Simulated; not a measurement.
# LaPt3B, a composed functional: a self-consistent calculation at fixed positions

Program: an electronic-structure code (development build), plane waves with its own PAW datasets. The cell is a known structure type with other elements put in, then strained and with its atoms displaced. It was generated, and needn't be a real material.

## Input

Lengths are in Å, energies in eV and positions fractional. Keys for the starting density, mixing and convergence are left out.

```yaml
crystal:
  lattice:
    - [4.412749, -0.000896, 0.002125]
    - [-0.000896, 4.407592, -0.001211]
    - [0.002125, -0.001211, 4.408184]
  atoms:
    - { symbol: La, position: [0.021131, 0.988693, 0.977671] }
    - { symbol: Pt, position: [0.008971, 0.481959, 0.502722] }
    - { symbol: Pt, position: [0.515122, 0.002365, 0.453919] }
    - { symbol: Pt, position: [0.511977, 0.473706, 0.983815] }
    - { symbol: B, position: [0.49741, 0.530277, 0.51179] }
kpoints:
  mp_grid: { grid: [4, 4, 4], shift: [0.0, 0.5, 0.5] }
magnetization:
  spin_polarized: false
scf:
  occupations: { method: fermi_dirac, width: 0.0104 }
  lower_state_search: "off"
hamiltonian:
  pseudopotentials: { kind: paw }
  xc:
    exchange: { pbe: { weight: 1.0, kappa: 0.733, mu: 0.2606 } }
    correlation: pbe
basis:
  ecutwfc: 420
```

## Result

- Free energy: -44197.0723 eV per cell, -8839.4145 eV per atom (its zero depends on the PAW datasets)
- Energy extrapolated to zero smearing: -44197.0713 eV per cell
- Valence electrons: 68
- k-points at the start of the run: 32
- Spin: not polarised

Electrons near each atom are the smooth valence density's integral over a sphere (radii in Å: La 1.40, Pt 1.40, B 1.15). The spheres may overlap, only waves up to 11 Å⁻¹ are summed, and the values aren't ionic charges.

| Atom | Electrons |
|---|---|
| La 1 | 8.27 |
| Pt 2 | 17.07 |
| Pt 3 | 17.09 |
| Pt 4 | 17.08 |
| B 5 | 3.14 |

Long-wave Fourier components of the smooth valence density, as the integral over the cell of the density times exp(-iG·r), in electrons:

| h k l | d, Å | Re | Im |
|---|---|---|---|
| 1 0 0 | 4.413 | -9.52 | 0.68 |
| 0 0 1 | 4.408 | -9.10 | -1.26 |
| 0 1 0 | 4.408 | -9.24 | -3.25 |
| 1 0 1 | 3.120 | -5.79 | 2.65 |
| 1 -1 0 | 3.119 | -5.86 | -0.38 |
| 1 1 0 | 3.118 | -5.61 | 1.06 |
| 0 1 -1 | 3.118 | -5.20 | 3.67 |
| 1 0 -1 | 3.117 | -6.41 | -2.79 |
| 0 1 1 | 3.116 | -4.98 | -4.52 |
| 1 -1 1 | 2.547 | 28.8 | -1.39 |
| 1 1 1 | 2.546 | 28.9 | 4.25 |
| 1 1 -1 | 2.545 | 28.4 | -3.46 |
| 1 -1 -1 | 2.545 | 27.8 | -9.05 |
| 2 0 0 | 2.206 | 24.7 | -3.85 |

This state isn't known to be the ground state.
